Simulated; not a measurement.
# Ga2H2Ge2Ca2, PBE: a self-consistent calculation at fixed positions

Program: an electronic-structure code (development build), plane waves with its own PAW datasets. The cell is strained, with displaced atoms. It was generated, and needn't be a real material.

## Input

Lengths are in Å, energies in eV and positions fractional. Keys for the starting density, mixing and convergence are left out.

```yaml
crystal:
  lattice:
    - [2.068621, 3.601463, -4.829923]
    - [-2.089396, 3.614428, 0.000727]
    - [2.08381, 3.612173, 4.844512]
  atoms:
    - { symbol: Ga, position: [0.042273, 0.664089, 0.620631] }
    - { symbol: Ga, position: [0.562058, 0.652981, 0.114551] }
    - { symbol: H, position: [0.357325, 0.652753, 0.282254] }
    - { symbol: H, position: [0.847937, 0.674981, 0.787768] }
    - { symbol: Ge, position: [0.443424, 0.351668, 0.885277] }
    - { symbol: Ge, position: [0.973956, 0.290422, 0.37859] }
    - { symbol: Ca, position: [0.991468, 0.03482, 0.97289] }
    - { symbol: Ca, position: [0.47998, 0.994359, 0.474402] }
kpoints:
  mp_grid: { grid: [3, 5, 3], shift: [0.5, 0.0, 0.0] }
magnetization:
  spin_polarized: false
scf:
  occupations: { method: fermi_dirac }
  lower_state_search: "off"
hamiltonian:
  pseudopotentials: { kind: paw }
  xc: pbe
basis:
  ecutwfc: 420
```

## Result

- Free energy: -19824.6345 eV per cell, -2478.0793 eV per atom (its zero depends on the PAW datasets)
- Energy extrapolated to zero smearing: -19824.6330 eV per cell
- Valence electrons: 76
- k-points at the start of the run: 23
- Spin: not polarised

Electrons near each atom are the smooth valence density's integral over a sphere (radii in Å: Ga 1.40, H 0.66, Ge 1.40, Ca 1.40). The spheres may overlap, only waves up to 11 Å⁻¹ are summed, and the values aren't ionic charges.

| Atom | Electrons |
|---|---|
| Ga 1 | 12.28 |
| Ga 2 | 12.24 |
| H 3 | 0.66 |
| H 4 | 0.67 |
| Ge 5 | 13.09 |
| Ge 6 | 13.06 |
| Ca 7 | 8.42 |
| Ca 8 | 8.43 |

Long-wave Fourier components of the smooth valence density, as its integral over the cell times exp(-iG·r), in electrons:

| h k l | d, Å | Re | Im |
|---|---|---|---|
| 0 0 1 | 5.789 | 0.67 | 0.01 |
| 1 0 0 | 5.768 | 1.06 | -1.53 |
| 1 0 -1 | 4.837 | -24.5 | 0.34 |
| 0 1 1 | 3.834 | -5.46 | -2.70 |
| 1 1 0 | 3.833 | 1.55 | -2.65 |
| 0 1 0 | 3.614 | -8.13 | -2.16 |
| 1 1 1 | 3.611 | -8.71 | 1.15 |
| 1 0 1 | 3.603 | -9.84 | 3.84 |
| 1 0 -2 | 2.948 | -4.15 | -0.68 |
| 2 0 -1 | 2.939 | 1.05 | 0.58 |
| 1 1 -1 | 2.897 | 40.4 | 1.06 |
| 0 1 2 | 2.897 | 40.4 | 2.83 |
| 0 0 2 | 2.895 | 12.2 | 5.32 |
| 1 -1 -1 | 2.893 | 11.8 | -1.22 |

This state isn't known to be the ground state.
